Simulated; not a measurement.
# YPd3, a composed functional: a self-consistent calculation at fixed positions

Program: an electronic-structure code (development build), plane waves with its own PAW datasets. The cell is strained, with displaced atoms. It was generated, and needn't be a real material.

## Input

Lengths are in Å, energies in eV and positions fractional. Keys for the starting density, mixing and convergence are left out.

```yaml
crystal:
  lattice:
    - [4.078888, -0.032952, -0.00263]
    - [-0.032952, 4.093775, 0.017872]
    - [-0.00263, 0.017872, 4.085133]
  atoms:
    - { symbol: "Y", position: [0.996077, 0.004301, 0.983291] }
    - { symbol: Pd, position: [0.009363, 0.536099, 0.498527], spin: 1.0 }
    - { symbol: Pd, position: [0.485223, 0.977591, 0.5054], spin: 1.0 }
    - { symbol: Pd, position: [0.476028, 0.527658, 0.02585], spin: 1.0 }
kpoints:
  mp_grid: { grid: [3, 3, 3], shift: [0, 0, 0] }
magnetization:
  spin_polarized: true
scf:
  occupations: { method: fermi_dirac }
hamiltonian:
  pseudopotentials: { kind: paw }
  xc:
    exchange: pbe
    correlation: pbe
    exx: [{ coeff: 0.28, omega: 0.563 }, { coeff: 0.042 }]
basis:
  ecutwfc: 420
```

## Result

The hybrid ran on the mesh above. Its free energy and density were then corrected to a 5×5×5 mesh, by adding the change that a PBE run showed between the two meshes.

- Free energy: -24781.5805 eV per cell, -6195.3951 eV per atom (its zero depends on the PAW datasets)
- Valence electrons: 65
- k-points at the start of the run: 14
- Spin: collinear, with every site's spin moment under 0.01 μB

Electrons near each atom are the smooth valence density's integral over a sphere (radii in Å: Y 1.40, Pd 1.40). The spheres may overlap, only waves up to 11 Å⁻¹ are summed, and the values aren't ionic charges.

| Atom | Electrons |
|---|---|
| Y 1 | 9.02 |
| Pd 2 | 17.45 |
| Pd 3 | 17.45 |
| Pd 4 | 17.43 |

Long-wave Fourier components of the smooth valence density, as its integral over the cell times exp(-iG·r), in electrons:

| h k l | d, Å | Re | Im |
|---|---|---|---|
| 0 1 0 | 4.093 | -6.72 | 7.46 |
| 0 0 1 | 4.085 | -7.37 | -1.18 |
| 1 0 0 | 4.079 | -6.95 | -4.10 |
| 1 -1 0 | 2.913 | -6.79 | 2.51 |
| 0 1 1 | 2.904 | -5.94 | 0.49 |
| 1 0 -1 | 2.888 | -5.87 | -1.70 |
| 1 0 1 | 2.885 | -6.38 | 1.99 |
| 0 1 -1 | 2.879 | -6.51 | -5.12 |
| 1 1 0 | 2.866 | -5.56 | 0.31 |
| 1 -1 -1 | 2.380 | 30.6 | 5.54 |
| 1 -1 1 | 2.364 | 31.2 | 2.99 |
| 1 1 1 | 2.352 | 30.7 | -2.01 |
| 1 1 -1 | 2.340 | 30.4 | 0.62 |
| 0 2 0 | 2.047 | 24.4 | -4.01 |

This state isn't known to be the ground state.
